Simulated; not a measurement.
# Y2Mn2O6, r2SCAN: a self-consistent calculation at fixed positions

Program: an electronic-structure code (development build), plane waves with its own PAW datasets. The cell is a slab in vacuum. It was generated, and needn't be a real material.

## Input

Lengths are in Å, energies in eV and positions fractional. Keys for the starting density, mixing and convergence are left out.

```yaml
crystal:
  lattice:
    - [3.720059, 0.0, 0.0]
    - [-1.910434, 3.189934, 0.0]
    - [0.0, 0.0, 26.75971216]
  atoms:
    - { symbol: "Y", position: [0.992206, 0.989621, 0.42840166], spin: 0.0 }
    - { symbol: "Y", position: [0.986439, 0.9933, 0.6444568], spin: 0.0 }
    - { symbol: Mn, position: [0.675533, 0.329332, 0.53665772], spin: 4.5 }
    - { symbol: Mn, position: [0.332966, 0.654964, 0.31845514], spin: 4.5 }
    - { symbol: O, position: [0.016179, 0.00527, 0.53540189], spin: 0.0 }
    - { symbol: O, position: [0.990423, 0.984466, 0.31764168], spin: 0.0 }
    - { symbol: O, position: [0.645153, 0.330706, 0.4641712], spin: 0.0 }
    - { symbol: O, position: [0.33105, 0.664236, 0.68235832], spin: 0.0 }
    - { symbol: O, position: [0.674388, 0.350233, 0.603749], spin: 0.0 }
    - { symbol: O, position: [0.32637, 0.658111, 0.38765865], spin: 0.0 }
kpoints:
  mp_grid: { grid: [6, 6, 1], shift: [0.0, 0.0, 0.0] }
magnetization:
  spin_polarized: true
scf:
  occupations: { method: fermi_dirac }
hamiltonian:
  pseudopotentials: { kind: paw }
  xc: r2scan
efield:
  axis: 3
  dipole_correction: true
basis:
  ecutwfc: 500
```

## Result

- Free energy: -18949.8513 eV per cell, -1894.9851 eV per atom (its zero depends on the PAW datasets)
- Energy extrapolated to zero smearing: -18949.7813 eV per cell
- Valence electrons: 88
- k-points at the start of the run: 20
- Spin: collinear
- Total spin moment of the cell: about 8.0 μB

Electrons near each atom are the smooth valence density's integral over a sphere (radii in Å: Y 1.40, Mn 1.40, O 0.95). The spheres may overlap, only waves up to 11 Å⁻¹ are summed, and the values aren't ionic charges. The spin moments are the program's own, from other spheres that don't overlap.

| Atom | Electrons | Spin moment, μB |
|---|---|---|
| Y 1 | 8.79 | 0.01 |
| Y 2 | 8.77 | 0.01 |
| Mn 3 | 14.75 | 3.14 |
| Mn 4 | 14.30 | 3.52 |
| O 5 | 5.61 | -0.04 |
| O 6 | 5.60 | 0.00 |
| O 7 | 5.76 | 0.01 |
| O 8 | 5.58 | -0.26 |
| O 9 | 5.77 | 0.00 |
| O 10 | 5.75 | 0.01 |

Long-wave Fourier components of the smooth valence density, as its integral over the cell times exp(-iG·r), in electrons:

| h k l | d, Å | Re | Im |
|---|---|---|---|
| 0 0 1 | 26.760 | -63.1 | -6.55 |
| 0 0 2 | 13.380 | 12.9 | 2.84 |
| 0 0 3 | 8.920 | 16.8 | 7.65 |
| 0 0 4 | 6.690 | -8.56 | -12.3 |
| 0 0 5 | 5.352 | -13.2 | 5.87 |
| 0 0 6 | 4.460 | 16.0 | 2.19 |
| 0 0 7 | 3.823 | 3.21 | 0.38 |
| 0 0 8 | 3.345 | -20.4 | -13.3 |
| 1 -1 0 | 3.236 | 1.37 | 0.09 |
| 1 -1 1 | 3.212 | 9.89 | 7.58 |
| 1 -1 -1 | 3.212 | -11.9 | 7.71 |
| 1 0 0 | 3.192 | 0.94 | 0.46 |
| 0 1 0 | 3.190 | -0.56 | 0.41 |
| 1 0 1 | 3.169 | -11.9 | -6.67 |

This state isn't known to be the ground state.
